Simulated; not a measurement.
# La2Zn4, a composed functional: a self-consistent calculation at fixed positions

Program: an electronic-structure code (development build), plane waves with its own PAW datasets. The cell is a known structure type with other elements put in, at an estimated volume. It was generated, and needn't be a real material.

## Input

Lengths are in Å, energies in eV and positions fractional. Keys for the starting density, mixing and convergence are left out.

```yaml
crystal:
  lattice:
    - [0.0, 4.082395, 4.082395]
    - [4.082395, 0.0, 4.082395]
    - [4.082395, 4.082395, 0.0]
  atoms:
    - { symbol: La, position: [0.0, 0.0, 0.0] }
    - { symbol: La, position: [0.25, 0.25, 0.25] }
    - { symbol: Zn, position: [0.625, 0.625, 0.625] }
    - { symbol: Zn, position: [0.125, 0.625, 0.625] }
    - { symbol: Zn, position: [0.625, 0.625, 0.125] }
    - { symbol: Zn, position: [0.625, 0.125, 0.625] }
kpoints:
  mp_grid: { grid: [4, 4, 4], shift: [0.0, 0.0, 0.0] }
magnetization:
  spin_polarized: false
scf:
  occupations: { method: gaussian, width: 0.0111 }
  lower_state_search: "off"
hamiltonian:
  pseudopotentials: { kind: paw }
  xc: { exchange: r2scan, correlation: pbe }
basis:
  ecutwfc: 500
```

## Result

- Free energy: -25829.7926 eV per cell, -4304.9654 eV per atom (its zero depends on the PAW datasets)
- Energy extrapolated to zero smearing: -25829.7918 eV per cell
- Valence electrons: 70
- k-points at the start of the run: 8
- Spin: not polarised

Electrons near each atom are the smooth valence density's integral over a sphere (radii in Å: La 1.40, Zn 1.40). The spheres may overlap, only waves up to 11 Å⁻¹ are summed, and the values aren't ionic charges.

| Atom | Electrons |
|---|---|
| La 1 | 8.23 |
| La 2 | 8.23 |
| Zn 3 | 11.17 |
| Zn 4 | 11.17 |
| Zn 5 | 11.17 |
| Zn 6 | 11.17 |

Long-wave Fourier components of the smooth valence density, as the integral over the cell of the density times exp(-iG·r), in electrons:

| h k l | d, Å | Re | Im |
|---|---|---|---|
| 0 0 1 | 4.714 | -7.56 | 7.56 |
| 0 1 0 | 4.714 | -7.56 | 7.56 |
| 1 0 0 | 4.714 | -7.56 | 7.56 |
| 1 1 1 | 4.714 | -7.56 | -7.56 |
| 1 2 1 | 2.887 | 7.22 | 0.00 |
| 2 1 1 | 2.887 | 7.22 | 0.00 |
| 0 1 -1 | 2.887 | 7.22 | 0.00 |
| 1 0 -1 | 2.887 | 7.22 | 0.00 |
| 1 1 2 | 2.887 | 7.22 | 0.00 |
| 1 -1 0 | 2.887 | 7.22 | 0.00 |
| 0 1 2 | 2.462 | 13.2 | 13.2 |
| 0 2 1 | 2.462 | 13.2 | 13.2 |
| 1 0 2 | 2.462 | 13.2 | 13.2 |
| 1 1 -1 | 2.462 | 13.2 | -13.2 |

This state isn't known to be the ground state.
